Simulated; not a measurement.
# SeTh, r2SCAN: a self-consistent calculation at fixed positions

Program: an electronic-structure code (development build), plane waves with its own PAW datasets. The cell is disordered. It was generated, and needn't be a real material.

## Input

Lengths are in Å, energies in eV and positions fractional. Keys for the starting density, mixing and convergence are left out.

```yaml
crystal:
  lattice:
    - [3.953013, 0.193714, -0.141259]
    - [0.822222, 3.106077, 0.360844]
    - [0.384378, -0.776562, 4.491677]
  atoms:
    - { symbol: Se, position: [0.872876, 0.403711, 0.621854] }
    - { symbol: Th, position: [0.293146, 0.717983, 0.167147] }
kpoints:
  mp_grid: { grid: [5, 6, 4], shift: [0.0, 0.0, 0.5] }
magnetization:
  spin_polarized: false
scf:
  occupations: { method: cold, width: 0.1585 }
  lower_state_search: "off"
hamiltonian:
  pseudopotentials: { kind: paw }
  xc: r2scan
basis:
  ecutwfc: 500
```

## Result

- Free energy: -18724.7637 eV per cell, -9362.3818 eV per atom (its zero depends on the PAW datasets)
- Energy extrapolated to zero smearing: -18724.7649 eV per cell
- Valence electrons: 28
- k-points at the start of the run: 60
- Spin: not polarised

Electrons near each atom are the smooth valence density's integral over a sphere (radii in Å: Se 1.40, Th 1.40). The spheres may overlap, only waves up to 11 Å⁻¹ are summed, and the values aren't ionic charges.

| Atom | Electrons |
|---|---|
| Se 1 | 15.13 |
| Th 2 | 8.57 |

Long-wave Fourier components of the smooth valence density, as the integral over the cell of the density times exp(-iG·r), in electrons:

| h k l | d, Å | Re | Im |
|---|---|---|---|
| 0 0 1 | 4.566 | -6.17 | 3.10 |
| 1 0 0 | 3.777 | 7.21 | 3.54 |
| 0 1 0 | 3.084 | -9.90 | -2.56 |
| 1 0 1 | 2.988 | -14.6 | -1.27 |
| 1 1 0 | 2.840 | 1.43 | -10.5 |
| 1 0 -1 | 2.838 | 2.32 | -13.0 |
| 0 1 -1 | 2.612 | -0.53 | 10.5 |
| 0 1 1 | 2.503 | 11.1 | -0.02 |
| 1 1 -1 | 2.415 | -4.08 | 9.35 |
| 1 1 1 | 2.408 | 8.32 | 3.66 |
| 0 0 2 | 2.283 | -0.64 | -10.6 |
| 1 -1 0 | 2.101 | -9.11 | -0.96 |
| 1 0 2 | 2.001 | 4.98 | -4.31 |
| 1 -1 1 | 1.954 | 6.30 | -3.19 |

This state isn't known to be the ground state.
